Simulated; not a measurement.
# Ca2Pt2O6, PBE: a self-consistent calculation at fixed positions

Program: an electronic-structure code (development build), plane waves with its own PAW datasets. The cell is strained, with displaced atoms. It was generated, and needn't be a real material.

## Input

Lengths are in Å, energies in eV and positions fractional. Keys for the starting density, mixing and convergence are left out.

```yaml
crystal:
  lattice:
    - [3.173645, 0.007795, 0.03885]
    - [1.574454, -5.01128, 0.054937]
    - [-0.09135, 0.052629, -7.066719]
  atoms:
    - { symbol: Ca, position: [0.242541, 0.513481, 0.753889] }
    - { symbol: Ca, position: [0.741192, 0.487714, 0.257705] }
    - { symbol: Pt, position: [0.988341, 0.995923, 0.00232] }
    - { symbol: Pt, position: [0.004538, 0.011805, 0.490484] }
    - { symbol: O, position: [0.938588, 0.146013, 0.747208] }
    - { symbol: O, position: [0.088189, 0.839584, 0.259134] }
    - { symbol: O, position: [0.613202, 0.750615, 0.953366] }
    - { symbol: O, position: [0.390539, 0.243267, 0.460444] }
    - { symbol: O, position: [0.379997, 0.243951, 0.067797] }
    - { symbol: O, position: [0.627811, 0.761799, 0.540451] }
kpoints:
  mp_grid: { grid: [6, 4, 3], shift: [0.5, 0.0, 0.5] }
magnetization:
  spin_polarized: false
scf:
  occupations: { method: gaussian, width: 0.0277 }
  lower_state_search: "off"
hamiltonian:
  pseudopotentials: { kind: paw }
  xc: pbe
basis:
  ecutwfc: 420
```

## Result

- Free energy: -32084.1456 eV per cell, -3208.4146 eV per atom (its zero depends on the PAW datasets)
- Energy extrapolated to zero smearing: -32084.1456 eV per cell
- Valence electrons: 92
- k-points at the start of the run: 36
- Spin: not polarised

Electrons near each atom are the smooth valence density's integral over a sphere (radii in Å: Ca 1.40, Pt 1.40, O 0.95). The spheres may overlap, only waves up to 11 Å⁻¹ are summed, and the values aren't ionic charges.

| Atom | Electrons |
|---|---|
| Ca 1 | 8.58 |
| Ca 2 | 8.67 |
| Pt 3 | 17.49 |
| Pt 4 | 17.91 |
| O 5 | 5.80 |
| O 6 | 5.85 |
| O 7 | 5.69 |
| O 8 | 5.75 |
| O 9 | 5.67 |
| O 10 | 5.68 |

Long-wave Fourier components of the smooth valence density, as the integral over the cell of the density times exp(-iG·r), in electrons:

| h k l | d, Å | Re | Im |
|---|---|---|---|
| 0 0 1 | 7.064 | -1.00 | -1.86 |
| 0 1 0 | 5.015 | 20.8 | -0.39 |
| 0 1 -1 | 4.118 | -1.53 | 2.04 |
| 0 1 1 | 4.061 | 0.80 | 0.84 |
| 0 0 2 | 3.532 | 17.2 | 1.41 |
| 1 0 0 | 3.030 | 16.1 | 0.07 |
| 1 1 0 | 3.021 | 17.6 | -0.09 |
| 0 1 -2 | 2.908 | 28.9 | -0.09 |
| 0 1 2 | 2.868 | 24.7 | 0.11 |
| 1 1 -1 | 2.806 | 3.18 | 2.63 |
| 1 0 -1 | 2.804 | -3.42 | -0.16 |
| 1 0 1 | 2.765 | 3.14 | 0.92 |
| 1 1 1 | 2.749 | -2.65 | 0.43 |
| 0 2 0 | 2.507 | 8.58 | -1.19 |

This state isn't known to be the ground state.
